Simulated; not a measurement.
# F12Cr2Hg2, PBE: a self-consistent calculation at fixed positions

Program: an electronic-structure code (development build), plane waves with its own PAW datasets. The cell matches entry 1525284 of the Crystallography Open Database, at 0.991 times its volume per atom.

## Input

Lengths are in Å, energies in eV and positions fractional. Keys for the starting density, mixing and convergence are left out.

```yaml
crystal:
  lattice:
    - [5.11194072, 2.95138814, 9.48021767]
    - [-2.55597036, 1.47569407, 4.74010883]
    - [0.0, -2.95137817, 4.74010883]
  atoms:
    - { symbol: F, position: [0.11925, 0.6185, 0.9285] }
    - { symbol: F, position: [0.61925, 0.6185, 0.9285] }
    - { symbol: F, position: [0.46425, 0.2385, 0.6185] }
    - { symbol: F, position: [0.96425, 0.2385, 0.6185] }
    - { symbol: F, position: [0.30925, 0.9285, 0.2385] }
    - { symbol: F, position: [0.80925, 0.9285, 0.2385] }
    - { symbol: F, position: [0.38075, 0.3815, 0.0715] }
    - { symbol: F, position: [0.88075, 0.3815, 0.0715] }
    - { symbol: F, position: [0.03575, 0.7615, 0.3815] }
    - { symbol: F, position: [0.53575, 0.7615, 0.3815] }
    - { symbol: F, position: [0.19075, 0.0715, 0.7615] }
    - { symbol: F, position: [0.69075, 0.0715, 0.7615] }
    - { symbol: Cr, position: [0.0, 0.0, 0.0] }
    - { symbol: Cr, position: [0.5, 0.0, 0.0] }
    - { symbol: Hg, position: [0.25, 0.5, 0.5] }
    - { symbol: Hg, position: [0.75, 0.5, 0.5] }
kpoints:
  mp_grid: { grid: [2, 4, 4], shift: [0.0, 0.5, 0.5] }
magnetization:
  spin_polarized: true
scf:
  occupations: { method: fermi_dirac, width: 0.0187 }
hamiltonian:
  pseudopotentials: { kind: paw }
  xc: pbe
basis:
  ecutwfc: 420
```

## Result

- Free energy: -44081.6598 eV per cell, -2755.1037 eV per atom (its zero depends on the PAW datasets)
- Energy extrapolated to zero smearing: -44081.6513 eV per cell
- Valence electrons: 152
- k-points at the start of the run: 16
- Spin: collinear
- Total spin moment of the cell: about 4.0 μB

Electrons near each atom are the smooth valence density's integral over a sphere (radii in Å: F 0.96, Cr 1.40, Hg 1.40). The spheres may overlap, only waves up to 11 Å⁻¹ are summed, and the values aren't ionic charges. The spin moments are the program's own, from other spheres that don't overlap.

| Atom | Electrons | Spin moment, μB |
|---|---|---|
| F 1 | 6.69 | -0.01 |
| F 2 | 6.69 | -0.01 |
| F 3 | 6.69 | -0.01 |
| F 4 | 6.69 | -0.01 |
| F 5 | 6.69 | -0.01 |
| F 6 | 6.69 | -0.01 |
| F 7 | 6.69 | -0.01 |
| F 8 | 6.69 | -0.01 |
| F 9 | 6.69 | -0.01 |
| F 10 | 6.69 | -0.01 |
| F 11 | 6.69 | -0.01 |
| F 12 | 6.69 | -0.01 |
| Cr 13 | 14.48 | 1.71 |
| Cr 14 | 14.48 | 1.71 |
| Hg 15 | 18.43 | -0.03 |
| Hg 16 | 18.43 | -0.03 |

Long-wave Fourier components of the smooth valence density, as its integral over the cell times exp(-iG·r), in electrons:

| h k l | d, Å | Re | Im |
|---|---|---|---|
| 2 1 1 | 4.740 | 7.41 | 0.00 |
| 2 0 0 | 4.227 | -3.11 | 0.00 |
| 0 1 0 | 4.227 | -3.11 | 0.00 |
| 0 0 1 | 4.227 | -3.11 | 0.00 |
| 2 1 0 | 3.758 | 53.3 | 0.00 |
| 2 0 1 | 3.758 | 53.3 | 0.00 |
| 0 1 1 | 3.758 | 53.3 | 0.00 |
| 4 1 1 | 2.772 | 39.4 | 0.00 |
| 2 2 1 | 2.772 | 39.4 | 0.00 |
| 2 1 2 | 2.772 | 39.4 | 0.00 |
| 0 1 -1 | 2.556 | 9.11 | 0.00 |
| 2 0 -1 | 2.556 | 9.11 | 0.00 |
| 2 -1 0 | 2.556 | 9.11 | 0.00 |
| 4 2 1 | 2.393 | -7.82 | 0.00 |

This state isn't known to be the ground state.
